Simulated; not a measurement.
# Tl6Pt6, PBEsol: a self-consistent calculation at fixed positions

Program: an electronic-structure code (development build), plane waves with its own PAW datasets. The cell is a slab in vacuum. It was generated, and needn't be a real material.

## Input

Lengths are in Å, energies in eV and positions fractional. Keys for the starting density, mixing and convergence are left out.

```yaml
crystal:
  lattice:
    - [4.705508, 0.0, 0.0]
    - [0.033062, -5.354, 0.0]
    - [0.0, 0.0, 20.734874]
  atoms:
    - { symbol: Tl, position: [0.961912, 0.828461, 0.15609] }
    - { symbol: Tl, position: [0.919969, 0.350878, 0.379456] }
    - { symbol: Tl, position: [0.943916, 0.354873, 0.152936] }
    - { symbol: Tl, position: [0.900664, 0.836465, 0.383582] }
    - { symbol: Tl, position: [0.984962, 0.588934, 0.040383] }
    - { symbol: Tl, position: [0.97891, 0.097908, 0.265145] }
    - { symbol: Pt, position: [0.00999, 0.08925, 0.035496] }
    - { symbol: Pt, position: [0.926704, 0.591215, 0.263885] }
    - { symbol: Pt, position: [0.484228, 0.58644, 0.106989] }
    - { symbol: Pt, position: [0.417391, 0.096511, 0.340822] }
    - { symbol: Pt, position: [0.465055, 0.112544, 0.181023] }
    - { symbol: Pt, position: [0.42221, 0.61645, 0.409176] }
kpoints:
  mp_grid: { grid: [4, 4, 1], shift: [0.0, 0.0, 0.0] }
magnetization:
  spin_polarized: false
scf:
  occupations: { method: fermi_dirac, width: 0.0219 }
  lower_state_search: "off"
hamiltonian:
  pseudopotentials: { kind: paw }
  xc: pbesol
basis:
  ecutwfc: 420
```

## Result

- Free energy: -142064.4279 eV per cell, -11838.7023 eV per atom (its zero depends on the PAW datasets)
- Energy extrapolated to zero smearing: -142064.4222 eV per cell
- Valence electrons: 186
- k-points at the start of the run: 10
- Spin: not polarised

Electrons near each atom are the smooth valence density's integral over a sphere (radii in Å: Tl 1.40, Pt 1.40). The spheres may overlap, only waves up to 11 Å⁻¹ are summed, and the values aren't ionic charges.

| Atom | Electrons |
|---|---|
| Tl 1 | 11.76 |
| Tl 2 | 11.60 |
| Tl 3 | 11.82 |
| Tl 4 | 11.61 |
| Tl 5 | 11.56 |
| Tl 6 | 11.72 |
| Pt 7 | 16.83 |
| Pt 8 | 17.14 |
| Pt 9 | 16.94 |
| Pt 10 | 16.90 |
| Pt 11 | 16.90 |
| Pt 12 | 16.88 |

Long-wave Fourier components of the smooth valence density, as its integral over the cell times exp(-iG·r), in electrons:

| h k l | d, Å | Re | Im |
|---|---|---|---|
| 0 0 1 | 20.735 | 19.4 | -128 |
| 0 0 2 | 10.367 | -16.8 | -5.08 |
| 0 0 3 | 6.912 | 16.0 | -42.9 |
| 0 1 0 | 5.354 | -2.73 | 0.62 |
| 0 1 1 | 5.184 | -1.33 | -6.06 |
| 0 1 -1 | 5.184 | 4.39 | -3.57 |
| 0 0 4 | 5.184 | -32.2 | -4.13 |
| 0 1 2 | 4.757 | -12.8 | 13.7 |
| 0 1 -2 | 4.757 | -8.59 | 7.02 |
| 1 0 0 | 4.705 | 27.5 | 5.10 |
| 1 0 1 | 4.589 | 25.7 | -12.8 |
| 1 0 -1 | 4.589 | 14.2 | 17.0 |
| 1 0 2 | 4.285 | 2.28 | -12.4 |
| 1 0 -2 | 4.285 | -2.84 | -0.75 |

This state isn't known to be the ground state.
